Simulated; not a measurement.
# I3La, PBE: a self-consistent calculation at fixed positions

Program: an electronic-structure code (development build), plane waves with its own PAW datasets. The cell is a known structure type with other elements put in, then strained and with its atoms displaced. It was generated, and needn't be a real material.

## Input

Lengths are in Å, energies in eV and positions fractional. Keys for the starting density, mixing and convergence are left out.

```yaml
crystal:
  lattice:
    - [-0.061773, 5.027551, -0.076142]
    - [4.995487, -0.061773, 0.04143]
    - [2.430715, 2.549314, -4.52592]
  atoms:
    - { symbol: I, position: [0.260156, 0.747898, 0.487197] }
    - { symbol: I, position: [0.755739, 0.245841, 0.511751] }
    - { symbol: La, position: [0.973812, 0.01715, 0.996765] }
    - { symbol: I, position: [0.531701, 0.526723, 0.986189] }
kpoints:
  mp_grid: { grid: [4, 4, 4], shift: [0.5, 0.0, 0.5] }
magnetization:
  spin_polarized: false
scf:
  occupations: { method: fermi_dirac }
  lower_state_search: "off"
hamiltonian:
  pseudopotentials: { kind: paw }
  xc: pbe
basis:
  ecutwfc: 420
```

## Result

- Free energy: -28792.2413 eV per cell, -7198.0603 eV per atom (its zero depends on the PAW datasets)
- Energy extrapolated to zero smearing: -28792.2409 eV per cell
- Valence electrons: 62
- k-points at the start of the run: 32
- Spin: not polarised

Electrons near each atom are the smooth valence density's integral over a sphere (radii in Å: I 1.40, La 1.40). The spheres may overlap, only waves up to 11 Å⁻¹ are summed, and the values aren't ionic charges.

| Atom | Electrons |
|---|---|
| I 1 | 15.22 |
| I 2 | 15.22 |
| La 3 | 8.15 |
| I 4 | 15.23 |

Long-wave Fourier components of the smooth valence density, as the integral over the cell of the density times exp(-iG·r), in electrons:

| h k l | d, Å | Re | Im |
|---|---|---|---|
| 0 0 1 | 4.507 | -6.66 | 1.19 |
| 1 0 1 | 4.445 | -8.31 | 2.81 |
| 0 1 0 | 4.398 | -6.30 | 1.50 |
| 0 1 1 | 4.339 | -4.78 | 0.54 |
| 1 0 0 | 4.335 | -6.83 | 3.69 |
| 1 -1 0 | 3.586 | -6.57 | 2.66 |
| 1 1 1 | 3.500 | -6.82 | -2.12 |
| 1 -1 1 | 2.851 | 32.5 | 0.32 |
| 1 1 2 | 2.777 | 31.4 | -1.92 |
| 1 -1 -1 | 2.763 | 31.3 | -1.61 |
| 1 1 0 | 2.752 | 30.8 | -3.74 |
| 1 0 2 | 2.613 | -3.45 | 0.80 |
| 0 1 -1 | 2.592 | -7.07 | 1.82 |
| 0 1 2 | 2.557 | -8.39 | -0.29 |

This state isn't known to be the ground state.
